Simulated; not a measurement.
# Sc2Fe4, a composed functional +U: a self-consistent calculation at fixed positions

Program: an electronic-structure code (development build), plane waves with its own PAW datasets. The cell is strained, with displaced atoms. It was generated, and needn't be a real material.

## Input

Lengths are in Å, energies in eV and positions fractional. Keys for the starting density, mixing and convergence are left out.

```yaml
crystal:
  lattice:
    - [-0.004293, 3.530987, 3.578467]
    - [3.435525, 0.085147, 3.489027]
    - [3.323219, 3.329242, 0.197452]
  atoms:
    - { symbol: Sc, position: [0.023653, 0.003776, 0.962348] }
    - { symbol: Sc, position: [0.241648, 0.213662, 0.278555] }
    - { symbol: Fe, position: [0.601118, 0.602364, 0.61851] }
    - { symbol: Fe, position: [0.139326, 0.639898, 0.608112] }
    - { symbol: Fe, position: [0.651992, 0.539932, 0.144459] }
    - { symbol: Fe, position: [0.597949, 0.146515, 0.640919] }
kpoints:
  mp_grid: { grid: [5, 5, 5], shift: [0.5, 0.0, 0.5] }
magnetization:
  spin_polarized: false
scf:
  occupations: { method: cold, width: 0.0234 }
  lower_state_search: "off"
hamiltonian:
  pseudopotentials: { kind: paw }
  xc:
    exchange: { pbe: { weight: 1.0, kappa: 0.989, mu: 0.1138 } }
    correlation: lyp
  hubbard:
    projectors: all-electron-ortho-atomic
    sites: [{ species: Fe, l: d, u_eff: 3.93 }]
basis:
  ecutwfc: 420
```

## Result

- Free energy: -21961.8161 eV per cell, -3660.3027 eV per atom (its zero depends on the PAW datasets)
- Energy extrapolated to zero smearing: -21961.8160 eV per cell
- Valence electrons: 86
- k-points at the start of the run: 63
- Spin: not polarised

Electrons near each atom are the smooth valence density's integral over a sphere (radii in Å: Sc 1.40, Fe 1.40). The spheres may overlap, only waves up to 11 Å⁻¹ are summed, and the values aren't ionic charges.

| Atom | Electrons |
|---|---|
| Sc 1 | 9.87 |
| Sc 2 | 9.92 |
| Fe 3 | 16.34 |
| Fe 4 | 16.26 |
| Fe 5 | 16.41 |
| Fe 6 | 16.48 |

Eigenvalues of the Hubbard occupation matrices (for one spin):

- Fe 3 3d: 0.53 0.59 0.77 0.82 0.83
- Fe 4 3d: 0.53 0.56 0.79 0.81 0.84
- Fe 5 3d: 0.53 0.61 0.77 0.78 0.84
- Fe 6 3d: 0.54 0.58 0.78 0.81 0.82

Long-wave Fourier components of the smooth valence density, as the integral over the cell of the density times exp(-iG·r), in electrons:

| h k l | d, Å | Re | Im |
|---|---|---|---|
| 1 0 0 | 4.037 | -12.4 | 7.04 |
| 1 1 1 | 4.029 | -14.0 | -8.37 |
| 0 1 0 | 3.900 | -14.0 | 3.01 |
| 0 0 1 | 3.730 | -13.7 | 10.9 |
| 1 1 0 | 3.424 | 10.0 | -2.05 |
| 0 1 1 | 3.379 | 0.16 | -0.07 |
| 1 0 1 | 3.377 | 6.56 | 1.23 |
| 2 1 1 | 2.513 | 11.8 | -0.89 |
| 1 2 1 | 2.447 | 8.35 | 4.61 |
| 1 -1 0 | 2.433 | 8.24 | -11.0 |
| 1 0 -1 | 2.365 | 9.24 | 5.30 |
| 1 1 2 | 2.346 | 10.2 | -4.95 |
| 0 1 -1 | 2.309 | 10.8 | -5.75 |
| 2 2 1 | 2.123 | 16.6 | -18.5 |

This state isn't known to be the ground state. Spin polarisation was switched off, and a magnetic state may lie much lower.
